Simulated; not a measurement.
# Gd2Mg6, PBE: a self-consistent calculation at fixed positions

Program: an electronic-structure code (development build), plane waves with its own PAW datasets. The cell matches entry 1523327 of the Crystallography Open Database, at 0.965 times its volume per atom.

## Input

Lengths are in Å, energies in eV and positions fractional. Keys for the starting density, mixing and convergence are left out.

```yaml
crystal:
  lattice:
    - [0.0, 3.61183679, 3.61183679]
    - [3.61183679, 0.0, 3.61183679]
    - [7.22367358, 7.22367358, 0.0]
  atoms:
    - { symbol: Gd, position: [0.0, 0.0, 0.0] }
    - { symbol: Gd, position: [0.0, 0.0, 0.5] }
    - { symbol: Mg, position: [0.5, 0.5, 0.25] }
    - { symbol: Mg, position: [0.5, 0.5, 0.75] }
    - { symbol: Mg, position: [0.25, 0.25, 0.125] }
    - { symbol: Mg, position: [0.25, 0.25, 0.625] }
    - { symbol: Mg, position: [0.75, 0.75, 0.375] }
    - { symbol: Mg, position: [0.75, 0.75, 0.875] }
kpoints:
  mp_grid: { grid: [4, 4, 2], shift: [0.0, 0.0, 0.0] }
magnetization:
  spin_polarized: true
scf:
  occupations: { method: fermi_dirac }
hamiltonian:
  pseudopotentials: { kind: paw }
  xc: pbe
basis:
  ecutwfc: 420
```

## Result

- Free energy: -30208.0411 eV per cell, -3776.0051 eV per atom (its zero depends on the PAW datasets)
- Energy extrapolated to zero smearing: -30207.9876 eV per cell
- Valence electrons: 96
- k-points at the start of the run: 20 (the crystal's symmetry wasn't imposed)
- Spin: collinear
- Total spin moment of the cell: about 0.0 μB

Electrons near each atom are the smooth valence density's integral over a sphere (radii in Å: Gd 1.40, Mg 1.40). The spheres may overlap, only waves up to 11 Å⁻¹ are summed, and the values aren't ionic charges. The spin moments are the program's own, from other spheres that don't overlap.

| Atom | Electrons | Spin moment, μB |
|---|---|---|
| Gd 1 | 15.78 | -7.11 |
| Gd 2 | 15.78 | 7.11 |
| Mg 3 | 8.92 | 0.00 |
| Mg 4 | 8.92 | 0.00 |
| Mg 5 | 8.98 | 0.00 |
| Mg 6 | 8.98 | 0.00 |
| Mg 7 | 8.98 | 0.00 |
| Mg 8 | 8.98 | 0.00 |

Long-wave Fourier components of the smooth valence density, as its integral over the cell times exp(-iG·r), in electrons:

| h k l | d, Å | Re | Im |
|---|---|---|---|
| 0 0 2 | 4.171 | 9.89 | 0.00 |
| 0 1 0 | 4.171 | 9.88 | 0.00 |
| 1 0 0 | 4.171 | 9.88 | 0.00 |
| 1 1 2 | 4.171 | 9.88 | 0.00 |
| 0 1 2 | 3.612 | 8.51 | 0.00 |
| 1 0 2 | 3.612 | 8.51 | 0.00 |
| 1 1 0 | 3.612 | 8.51 | 0.00 |
| 0 1 -2 | 2.554 | 57.0 | 0.00 |
| 1 0 -2 | 2.554 | 57.0 | 0.00 |
| 1 1 4 | 2.554 | 57.0 | 0.00 |
| 1 2 2 | 2.554 | 57.0 | 0.00 |
| 1 -1 0 | 2.554 | 57.0 | 0.00 |
| 2 1 2 | 2.554 | 57.0 | 0.00 |
| 0 1 4 | 2.178 | 2.80 | 0.00 |

This state isn't known to be the ground state.
